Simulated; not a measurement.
# Zr3InO8, a composed functional: a self-consistent calculation at fixed positions

Program: an electronic-structure code (development build), plane waves with its own PAW datasets. The cell is a known structure type with other elements put in, at an estimated volume. It was generated, and needn't be a real material.

## Input

Lengths are in Å, energies in eV and positions fractional. Keys for the starting density, mixing and convergence are left out.

```yaml
crystal:
  lattice:
    - [0.0, 5.134929, 0.0]
    - [5.134929, 0.0, 0.0]
    - [2.567465, 2.567465, -5.361667]
  atoms:
    - { symbol: Zr, position: [0.5, 0.5, 0.0] }
    - { symbol: Zr, position: [0.75, 0.25, 0.5] }
    - { symbol: Zr, position: [0.25, 0.75, 0.5] }
    - { symbol: In, position: [0.0, 0.0, 0.0] }
    - { symbol: O, position: [0.5414, 0.5414, 0.318] }
    - { symbol: O, position: [0.4586, 0.8594, 0.682] }
    - { symbol: O, position: [0.1406, 0.1406, 0.318] }
    - { symbol: O, position: [0.8594, 0.4586, 0.682] }
    - { symbol: O, position: [0.3074, 0.3074, 0.8192] }
    - { symbol: O, position: [0.6926, 0.1266, 0.1808] }
    - { symbol: O, position: [0.8734, 0.8734, 0.8192] }
    - { symbol: O, position: [0.1266, 0.6926, 0.1808] }
kpoints:
  mp_grid: { grid: [4, 4, 4], shift: [0.0, 0.0, 0.0] }
magnetization:
  spin_polarized: false
scf:
  occupations: { method: fermi_dirac }
  lower_state_search: "off"
hamiltonian:
  pseudopotentials: { kind: paw }
  xc:
    exchange: { pbe: { weight: 1.0, kappa: 1.097, mu: 0.1877 } }
    correlation: lda
basis:
  ecutwfc: 420
```

## Result

- Free energy: -22862.6472 eV per cell, -1905.2206 eV per atom (its zero depends on the PAW datasets)
- Energy extrapolated to zero smearing: -22862.5448 eV per cell
- Valence electrons: 97
- k-points at the start of the run: 13
- Spin: not polarised

Electrons near each atom are the smooth valence density's integral over a sphere (radii in Å: Zr 1.40, In 1.40, O 0.95). The spheres may overlap, only waves up to 11 Å⁻¹ are summed, and the values aren't ionic charges.

| Atom | Electrons |
|---|---|
| Zr 1 | 9.94 |
| Zr 2 | 10.12 |
| Zr 3 | 10.12 |
| In 4 | 12.99 |
| O 5 | 5.79 |
| O 6 | 5.79 |
| O 7 | 5.79 |
| O 8 | 5.79 |
| O 9 | 5.80 |
| O 10 | 5.80 |
| O 11 | 5.80 |
| O 12 | 5.80 |

Long-wave Fourier components of the smooth valence density, as its integral over the cell times exp(-iG·r), in electrons:

| h k l | d, Å | Re | Im |
|---|---|---|---|
| 0 0 1 | 5.362 | 1.59 | 0.00 |
| 0 1 0 | 4.631 | 1.71 | 0.00 |
| 0 1 1 | 4.631 | 1.71 | 0.00 |
| 1 0 0 | 4.631 | 1.71 | 0.00 |
| 1 0 1 | 4.631 | 1.71 | 0.00 |
| 1 -1 0 | 3.631 | 4.42 | 0.00 |
| 1 1 1 | 3.631 | 4.42 | 0.00 |
| 1 -1 1 | 3.006 | 24.7 | 0.81 |
| 1 -1 -1 | 3.006 | 24.7 | -0.81 |
| 1 1 0 | 3.006 | 24.7 | 0.81 |
| 1 1 2 | 3.006 | 24.7 | -0.81 |
| 0 1 2 | 2.934 | 6.70 | 0.00 |
| 0 1 -1 | 2.934 | 6.70 | 0.00 |
| 1 0 2 | 2.934 | 6.70 | 0.00 |

This state isn't known to be the ground state.
